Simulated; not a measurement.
# LaInAu, r2SCAN: a self-consistent calculation at fixed positions

Program: an electronic-structure code (development build), plane waves with its own PAW datasets. The cell is a known structure type with other elements put in, at an estimated volume. It was generated, and needn't be a real material.

## Input

Lengths are in Å, energies in eV and positions fractional. Keys for the starting density, mixing and convergence are left out.

```yaml
crystal:
  lattice:
    - [0.0, 3.303762, 3.303762]
    - [3.303762, 0.0, 3.303762]
    - [3.303762, 3.303762, 0.0]
  atoms:
    - { symbol: La, position: [0.5, 0.5, 0.5] }
    - { symbol: In, position: [0.0, 0.0, 0.0] }
    - { symbol: Au, position: [0.25, 0.25, 0.25] }
kpoints:
  mp_grid: { grid: [5, 5, 5], shift: [0.0, 0.0, 0.0] }
magnetization:
  spin_polarized: false
scf:
  occupations: { method: fermi_dirac, width: 0.0454 }
  lower_state_search: "off"
hamiltonian:
  pseudopotentials: { kind: paw }
  xc: r2scan
basis:
  ecutwfc: 500
```

## Result

- Free energy: -25041.6765 eV per cell, -8347.2255 eV per atom (its zero depends on the PAW datasets)
- Energy extrapolated to zero smearing: -25041.6611 eV per cell
- Valence electrons: 43
- k-points at the start of the run: 10
- Spin: not polarised

Electrons near each atom are the smooth valence density's integral over a sphere (radii in Å: La 1.40, In 1.40, Au 1.40). The spheres may overlap, only waves up to 11 Å⁻¹ are summed, and the values aren't ionic charges.

| Atom | Electrons |
|---|---|
| La 1 | 8.39 |
| In 2 | 11.64 |
| Au 3 | 18.18 |

Long-wave Fourier components of the smooth valence density, as the integral over the cell of the density times exp(-iG·r), in electrons:

| h k l | d, Å | Re | Im |
|---|---|---|---|
| 1 1 1 | 3.815 | 3.43 | 14.0 |
| 0 1 0 | 3.815 | 3.43 | -14.0 |
| 1 0 0 | 3.815 | 3.43 | -14.0 |
| 0 0 1 | 3.815 | 3.43 | -14.0 |
| 0 1 1 | 3.304 | 0.17 | 0.00 |
| 1 0 1 | 3.304 | 0.17 | 0.00 |
| 1 1 0 | 3.304 | 0.17 | 0.00 |
| 0 1 -1 | 2.336 | 17.0 | 0.00 |
| 1 0 -1 | 2.336 | 17.0 | 0.00 |
| 1 1 2 | 2.336 | 17.0 | 0.00 |
| 1 2 1 | 2.336 | 17.0 | 0.00 |
| 1 -1 0 | 2.336 | 17.0 | 0.00 |
| 2 1 1 | 2.336 | 17.0 | 0.00 |
| 0 1 2 | 1.992 | 3.33 | 6.89 |

This state isn't known to be the ground state.
